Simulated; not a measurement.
# In4Se6, PBEsol: a self-consistent calculation at fixed positions

Program: an electronic-structure code (development build), plane waves with its own PAW datasets. The cell is strained, with displaced atoms. It was generated, and needn't be a real material.

## Input

Lengths are in Å, energies in eV and positions fractional. Keys for the starting density, mixing and convergence are left out.

```yaml
crystal:
  lattice:
    - [5.855685, 3.30802, -0.01915]
    - [-2.011768, 3.411723, 0.058138]
    - [1.86039, 1.208801, 9.45777]
  atoms:
    - { symbol: In, position: [0.287517, 0.979271, 0.142855], spin: 0.1 }
    - { symbol: In, position: [0.770744, 0.522004, 0.151268], spin: 0.1 }
    - { symbol: Se, position: [0.160579, 0.961963, 0.469018], spin: 0.1 }
    - { symbol: Se, position: [0.653985, 0.536099, 0.457687], spin: 0.1 }
    - { symbol: Se, position: [0.451166, 0.015704, 0.585647], spin: 0.1 }
    - { symbol: Se, position: [0.931425, 0.477369, 0.585626], spin: 0.1 }
    - { symbol: In, position: [0.269402, 0.461932, 0.70603], spin: 0.1 }
    - { symbol: In, position: [0.772159, 0.975197, 0.710849], spin: 0.1 }
    - { symbol: Se, position: [0.973164, 0.917467, 0.013935], spin: 0.1 }
    - { symbol: Se, position: [0.512787, 0.494058, 0.988512], spin: 0.1 }
kpoints:
  mp_grid: { grid: [3, 5, 2], shift: [0.5, 0.0, 0.5] }
magnetization:
  spin_polarized: true
scf:
  occupations: { method: fermi_dirac, width: 0.0265 }
hamiltonian:
  pseudopotentials: { kind: paw }
  xc: pbesol
basis:
  ecutwfc: 420
total_charge: 1.0
```

## Result

- Free energy: -54652.3506 eV per cell, -5465.2351 eV per atom (its zero depends on the PAW datasets)
- Energy extrapolated to zero smearing: -54652.3443 eV per cell
- Valence electrons: 147
- k-points at the start of the run: 15
- Spin: collinear, with every site's spin moment under 0.01 μB

Electrons near each atom are the smooth valence density's integral over a sphere (radii in Å: In 1.40, Se 1.40). The spheres may overlap, only waves up to 11 Å⁻¹ are summed, and the values aren't ionic charges.

| Atom | Electrons |
|---|---|
| In 1 | 11.32 |
| In 2 | 11.55 |
| Se 3 | 14.94 |
| Se 4 | 15.02 |
| Se 5 | 15.33 |
| Se 6 | 15.30 |
| In 7 | 11.57 |
| In 8 | 11.58 |
| Se 9 | 15.09 |
| Se 10 | 14.92 |

Long-wave Fourier components of the smooth valence density, as its integral over the cell times exp(-iG·r), in electrons:

| h k l | d, Å | Re | Im |
|---|---|---|---|
| 0 0 1 | 9.461 | -17.1 | 12.5 |
| 1 0 0 | 6.551 | -2.29 | 5.15 |
| 1 0 1 | 6.064 | 0.44 | 1.75 |
| 1 0 -1 | 4.894 | -0.46 | 3.38 |
| 0 0 2 | 4.731 | 40.4 | -41.4 |
| 1 0 2 | 4.327 | -0.85 | -2.04 |
| 0 1 0 | 3.959 | -1.46 | 10.3 |
| 0 1 1 | 3.690 | 4.71 | 3.81 |
| 0 1 -1 | 3.615 | -7.01 | 4.71 |
| 1 0 -2 | 3.480 | -0.18 | 5.01 |
| 1 -1 0 | 3.426 | 15.5 | -32.7 |
| 1 1 0 | 3.352 | 8.02 | -20.3 |
| 2 0 1 | 3.337 | -0.08 | 19.3 |
| 1 -1 1 | 3.321 | -2.00 | -0.87 |

This state isn't known to be the ground state.
